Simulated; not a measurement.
# Cs2F6Co, r2SCAN: a self-consistent calculation at fixed positions

Program: an electronic-structure code (development build), plane waves with its own PAW datasets. The cell is strained, with displaced atoms. It was generated, and needn't be a real material.

## Input

Lengths are in Å, energies in eV and positions fractional. Keys for the starting density, mixing and convergence are left out.

```yaml
crystal:
  lattice:
    - [0.01636, 4.457512, 4.43921]
    - [4.450237, 0.002951, 4.452619]
    - [4.443611, 4.464295, 0.009577]
  atoms:
    - { symbol: Cs, position: [0.247299, 0.248647, 0.243052] }
    - { symbol: Cs, position: [0.761772, 0.740133, 0.752649] }
    - { symbol: F, position: [0.796389, 0.221639, 0.19571] }
    - { symbol: F, position: [0.181736, 0.804142, 0.201885] }
    - { symbol: F, position: [0.194387, 0.814044, 0.789256] }
    - { symbol: F, position: [0.807314, 0.197154, 0.818771] }
    - { symbol: F, position: [0.184792, 0.2047, 0.804521] }
    - { symbol: F, position: [0.787899, 0.817195, 0.215654] }
    - { symbol: Co, position: [0.000444, 0.98636, 0.025622] }
kpoints:
  mp_grid: { grid: [4, 4, 4], shift: [0.0, 0.0, 0.0] }
magnetization:
  spin_polarized: false
scf:
  occupations: { method: tetrahedron }
  lower_state_search: "off"
hamiltonian:
  pseudopotentials: { kind: paw }
  xc: r2scan
basis:
  ecutwfc: 500
```

## Result

- Free energy: -21366.3607 eV per cell, -2374.0401 eV per atom (its zero depends on the PAW datasets)
- Valence electrons: 77
- k-points at the start of the run: 36
- Spin: not polarised

Electrons near each atom are the smooth valence density's integral over a sphere (radii in Å: Cs 1.40, F 0.96, Co 1.39). The spheres may overlap, only waves up to 11 Å⁻¹ are summed, and the values aren't ionic charges.

| Atom | Electrons |
|---|---|
| Cs 1 | 6.68 |
| Cs 2 | 6.68 |
| F 3 | 6.72 |
| F 4 | 6.85 |
| F 5 | 6.71 |
| F 6 | 6.73 |
| F 7 | 6.73 |
| F 8 | 6.78 |
| Co 9 | 19.79 |

Long-wave Fourier components of the smooth valence density, as the integral over the cell of the density times exp(-iG·r), in electrons:

| h k l | d, Å | Re | Im |
|---|---|---|---|
| 1 1 1 | 5.145 | 28.0 | -1.66 |
| 0 1 0 | 5.141 | 26.9 | 0.40 |
| 0 0 1 | 5.131 | 26.9 | -2.60 |
| 1 0 0 | 5.120 | 28.5 | 0.64 |
| 1 0 1 | 4.459 | 19.8 | -0.61 |
| 1 1 0 | 4.441 | 19.1 | 0.26 |
| 0 1 1 | 4.439 | 18.2 | -3.42 |
| 1 1 2 | 3.149 | 12.4 | -3.27 |
| 0 1 -1 | 3.148 | 12.2 | 0.92 |
| 1 2 1 | 3.148 | 12.6 | 2.38 |
| 2 1 1 | 3.145 | 14.1 | -1.46 |
| 1 -1 0 | 3.143 | 12.6 | -1.40 |
| 1 0 -1 | 3.131 | 11.6 | 1.59 |
| 2 1 2 | 2.689 | 9.09 | -2.19 |

This state isn't known to be the ground state. Spin polarisation was switched off, and a magnetic state may lie much lower.
